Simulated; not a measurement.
# Mn2Sn2S6, PBE: a self-consistent calculation at fixed positions

Program: an electronic-structure code (development build), plane waves with its own PAW datasets. The cell is a known structure type with other elements put in, then strained and with its atoms displaced. It was generated, and needn't be a real material.

## Input

Lengths are in Å, energies in eV and positions fractional. Keys for the starting density, mixing and convergence are left out.

```yaml
crystal:
  lattice:
    - [-0.014224, -3.589168, 5.066742]
    - [3.00869, -2.00737, -5.062586]
    - [3.644632, 1.891984, 4.965024]
  atoms:
    - { symbol: Mn, position: [0.586789, 0.43713, 0.170659] }
    - { symbol: Mn, position: [0.340428, 0.611942, 0.913185] }
    - { symbol: Sn, position: [0.803955, 0.151253, 0.419823] }
    - { symbol: Sn, position: [0.157107, 0.847179, 0.54386] }
    - { symbol: S, position: [0.047744, 0.535504, 0.744418] }
    - { symbol: S, position: [0.444739, 0.204857, 0.708183] }
    - { symbol: S, position: [0.824833, 0.998845, 0.752626] }
    - { symbol: S, position: [0.006129, 0.483658, 0.303321] }
    - { symbol: S, position: [0.509563, 0.757411, 0.249878] }
    - { symbol: S, position: [0.216132, 0.045034, 0.252764] }
kpoints:
  mp_grid: { grid: [4, 4, 4], shift: [0.0, 0.0, 0.0] }
magnetization:
  spin_polarized: false
scf:
  occupations: { method: fermi_dirac }
  lower_state_search: "off"
hamiltonian:
  pseudopotentials: { kind: paw }
  xc: pbe
basis:
  ecutwfc: 420
```

## Result

- Free energy: -25250.7438 eV per cell, -2525.0744 eV per atom (its zero depends on the PAW datasets)
- Energy extrapolated to zero smearing: -25250.5208 eV per cell
- Valence electrons: 94
- k-points at the start of the run: 36
- Spin: not polarised

Electrons near each atom are the smooth valence density's integral over a sphere (radii in Å: Mn 1.40, Sn 1.40, S 1.32). The spheres may overlap, only waves up to 11 Å⁻¹ are summed, and the values aren't ionic charges.

| Atom | Electrons |
|---|---|
| Mn 1 | 14.31 |
| Mn 2 | 14.23 |
| Sn 3 | 12.83 |
| Sn 4 | 13.17 |
| S 5 | 5.40 |
| S 6 | 5.68 |
| S 7 | 5.38 |
| S 8 | 5.91 |
| S 9 | 5.87 |
| S 10 | 5.37 |

Long-wave Fourier components of the smooth valence density, as its integral over the cell times exp(-iG·r), in electrons:

| h k l | d, Å | Re | Im |
|---|---|---|---|
| 0 0 1 | 5.476 | -6.43 | -6.93 |
| 0 1 0 | 5.222 | -7.49 | 2.98 |
| 1 0 0 | 5.184 | -5.06 | -6.25 |
| 1 -1 1 | 5.035 | 5.63 | 3.21 |
| 1 -1 0 | 4.542 | -8.29 | 2.09 |
| 1 0 1 | 4.530 | -6.81 | 1.69 |
| 0 1 -1 | 4.495 | -14.2 | 0.14 |
| 0 1 1 | 3.323 | -29.1 | 8.55 |
| 1 0 -1 | 3.290 | -28.9 | -11.0 |
| 1 -1 2 | 3.209 | -35.8 | -5.20 |
| 1 1 0 | 3.173 | 31.0 | 4.15 |
| 1 -2 1 | 3.108 | 27.3 | 8.61 |
| 2 -1 1 | 3.103 | 24.9 | 11.2 |
| 1 -1 -1 | 2.838 | 15.7 | 11.2 |

This state isn't known to be the ground state.
